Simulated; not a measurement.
# Rb4O12C4H4, a composed functional: a self-consistent calculation at fixed positions

Program: an electronic-structure code (development build), plane waves with its own PAW datasets. The cell is disordered. It was generated, and needn't be a real material.

## Input

Lengths are in Å, energies in eV and positions fractional. Keys for the starting density, mixing and convergence are left out.

```yaml
crystal:
  lattice:
    - [7.177903, 0.353177, 0.810785]
    - [-2.162225, 6.599218, -0.297528]
    - [0.141199, -0.198848, 7.494505]
  atoms:
    - { symbol: Rb, position: [0.197872, 0.16818, 0.202843] }
    - { symbol: Rb, position: [0.055505, 0.741682, 0.823002] }
    - { symbol: Rb, position: [0.742086, 0.222395, 0.000764] }
    - { symbol: Rb, position: [0.54345, 0.593329, 0.653128] }
    - { symbol: O, position: [0.236497, 0.71111, 0.187211] }
    - { symbol: O, position: [0.116023, 0.330587, 0.597169] }
    - { symbol: O, position: [0.885785, 0.815987, 0.332992] }
    - { symbol: O, position: [0.928121, 0.590032, 0.196407] }
    - { symbol: O, position: [0.120311, 0.802621, 0.408675] }
    - { symbol: O, position: [0.424096, 0.951728, 0.612153] }
    - { symbol: O, position: [0.816388, 0.285307, 0.390503] }
    - { symbol: O, position: [0.684628, 0.727711, 0.166844] }
    - { symbol: O, position: [0.389434, 0.070998, 0.841743] }
    - { symbol: O, position: [0.190249, 0.178428, 0.793764] }
    - { symbol: O, position: [0.96173, 0.083933, 0.683542] }
    - { symbol: O, position: [0.382798, 0.594458, 0.315277] }
    - { symbol: C, position: [0.711045, 0.985098, 0.325998] }
    - { symbol: C, position: [0.450207, 0.585587, 0.055188] }
    - { symbol: C, position: [0.046145, 0.510688, 0.389382] }
    - { symbol: C, position: [0.33849, 0.176214, 0.557729] }
    - { symbol: H, position: [0.487233, 0.01179, 0.256078] }
    - { symbol: H, position: [0.527273, 0.36889, 0.344661] }
    - { symbol: H, position: [0.21651, 0.501169, 0.005569] }
    - { symbol: H, position: [0.400484, 0.305343, 0.890492] }
kpoints:
  mp_grid: { grid: [3, 3, 3], shift: [0.5, 0.0, 0.5] }
magnetization:
  spin_polarized: false
scf:
  occupations: { method: methfessel_paxton, width: 0.1054 }
  lower_state_search: "off"
hamiltonian:
  pseudopotentials: { kind: paw }
  xc: { exchange: { rpbe: 0.15, b88: 0.85 }, correlation: pbe }
basis:
  ecutwfc: 420
```

## Result

- Free energy: -20951.9697 eV per cell, -872.9987 eV per atom (its zero depends on the PAW datasets)
- Energy extrapolated to zero smearing: -20951.9721 eV per cell
- Valence electrons: 128
- k-points at the start of the run: 14
- Spin: not polarised

Electrons near each atom are the smooth valence density's integral over a sphere (radii in Å: Rb 1.40, O 0.95, C 1.06, H 0.66). The spheres may overlap, only waves up to 11 Å⁻¹ are summed, and the values aren't ionic charges.

| Atom | Electrons |
|---|---|
| Rb 1 | 7.49 |
| Rb 2 | 7.47 |
| Rb 3 | 7.48 |
| Rb 4 | 7.47 |
| O 5 | 5.25 |
| O 6 | 5.27 |
| O 7 | 5.25 |
| O 8 | 5.29 |
| O 9 | 5.29 |
| O 10 | 5.29 |
| O 11 | 5.31 |
| O 12 | 5.29 |
| O 13 | 5.34 |
| O 14 | 5.31 |
| O 15 | 5.27 |
| O 16 | 5.27 |
| C 17 | 2.95 |
| C 18 | 3.08 |
| C 19 | 2.97 |
| C 20 | 2.96 |
| H 21 | 0.48 |
| H 22 | 0.46 |
| H 23 | 0.50 |
| H 24 | 0.48 |

Long-wave Fourier components of the smooth valence density, as the integral over the cell of the density times exp(-iG·r), in electrons:

| h k l | d, Å | Re | Im |
|---|---|---|---|
| 0 0 1 | 7.429 | -8.65 | -11.0 |
| 1 0 0 | 6.924 | 8.97 | -13.7 |
| 0 1 0 | 6.692 | 2.43 | 3.90 |
| 1 -1 0 | 5.595 | 2.54 | -1.80 |
| 1 0 1 | 5.381 | 5.84 | -1.90 |
| 0 1 -1 | 5.077 | -18.1 | -13.5 |
| 0 1 1 | 4.874 | 15.4 | 12.5 |
| 1 0 -1 | 4.799 | -15.1 | 8.65 |
| 1 -1 1 | 4.769 | 2.47 | 0.18 |
| 1 1 0 | 4.286 | -1.05 | -4.02 |
| 1 -1 -1 | 4.220 | -4.85 | -11.2 |
| 1 1 1 | 3.786 | 10.3 | -0.34 |
| 0 0 2 | 3.715 | -20.3 | -0.82 |
| 1 1 -1 | 3.643 | -9.39 | 6.45 |

This state isn't known to be the ground state.
